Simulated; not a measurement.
# Zn2Tb2, PBE +U: a self-consistent calculation at fixed positions

Program: an electronic-structure code (development build), plane waves with its own PAW datasets. The cell is strained, with displaced atoms. It was generated, and needn't be a real material.

## Input

Lengths are in Å, energies in eV and positions fractional. Keys for the starting density, mixing and convergence are left out.

```yaml
crystal:
  lattice:
    - [3.50452, 0.072459, -3.589311]
    - [0.006098, 3.601575, -0.066361]
    - [3.395873, -0.060264, 3.480663]
  atoms:
    - { symbol: Zn, position: [0.012416, 0.486439, 0.474393] }
    - { symbol: Zn, position: [0.45704, 0.447973, 0.014703] }
    - { symbol: Tb, position: [0.975223, 0.005907, 0.96513], spin: 6, spin_axis: [1.0, 0.0, 0.0] }
    - { symbol: Tb, position: [0.47154, 0.9847, 0.500335], spin: 6, spin_axis: [-0.5, 0.86602, 0.0] }
kpoints:
  mp_grid: { grid: [4, 5, 4], shift: [0.0, 0.0, 0.5] }
magnetization:
  noncollinear: true
  spin_orbit: false
scf:
  occupations: { method: fermi_dirac, width: 0.0112 }
hamiltonian:
  pseudopotentials: { kind: paw }
  xc: pbe
  hubbard:
    projectors: all-electron-ortho-atomic
    sites: [{ species: Tb, l: f, u_eff: 6.43 }]
basis:
  ecutwfc: 420
```

## Result

- Free energy: -26526.0005 eV per cell, -6631.5001 eV per atom (its zero depends on the PAW datasets)
- Energy extrapolated to zero smearing: -26526.0002 eV per cell
- Valence electrons: 62
- k-points at the start of the run: 80
- Spin: spinor wavefunctions
- Total spin moment of the cell: about (6.9, 11.6, 0.0) μB

Electrons near each atom are the smooth valence density's integral over a sphere (radii in Å: Zn 1.40, Tb 1.40). The spheres may overlap, only waves up to 11 Å⁻¹ are summed, and the values aren't ionic charges. The spin moments are the program's own, under a smooth weight round each atom that overlaps its neighbours', so an atom can show some of a neighbour's spin and they needn't add up to the total.

| Atom | Electrons | Spin moment (x, y, z), μB |
|---|---|---|
| Zn 1 | 11.32 | 0.03, 0.05, 0.00 |
| Zn 2 | 11.31 | 0.03, 0.05, 0.00 |
| Tb 3 | 16.77 | 3.14, 5.13, -0.01 |
| Tb 4 | 16.77 | 3.00, 5.21, -0.01 |

Eigenvalues of the Hubbard occupation matrices (spin and orbital together):

- Tb 3 4f: 0.00 0.00 0.00 0.00 0.00 0.00 1.00 1.00 1.00 1.00 1.00 1.00 1.00 1.00
- Tb 4 4f: 0.00 0.00 0.00 0.00 0.00 0.00 1.00 1.00 1.00 1.00 1.00 1.00 1.00 1.00

Long-wave Fourier components of the smooth valence density, as its integral over the cell times exp(-iG·r), in electrons:

| h k l | d, Å | Re | Im |
|---|---|---|---|
| 1 0 0 | 5.013 | 0.40 | -3.95 |
| 0 0 1 | 4.860 | -0.28 | 0.73 |
| 0 1 0 | 3.600 | 7.94 | -3.03 |
| 1 0 -1 | 3.532 | 7.95 | 0.42 |
| 1 0 1 | 3.449 | 6.23 | 4.52 |
| 1 1 0 | 2.964 | -1.10 | 2.91 |
| 0 1 -1 | 2.926 | 0.39 | -7.94 |
| 1 -1 0 | 2.886 | -0.07 | 2.06 |
| 0 1 1 | 2.861 | -0.15 | 1.02 |
| 1 1 -1 | 2.569 | 33.0 | 5.44 |
| 2 0 0 | 2.507 | 32.3 | 9.10 |
| 1 1 1 | 2.494 | 32.5 | 10.7 |
| 1 -1 1 | 2.487 | 33.4 | 3.51 |
| 1 -1 -1 | 2.475 | 33.8 | -1.56 |

This state isn't known to be the ground state. An open f shell has many self-consistent states, and a run often ends in a higher one.
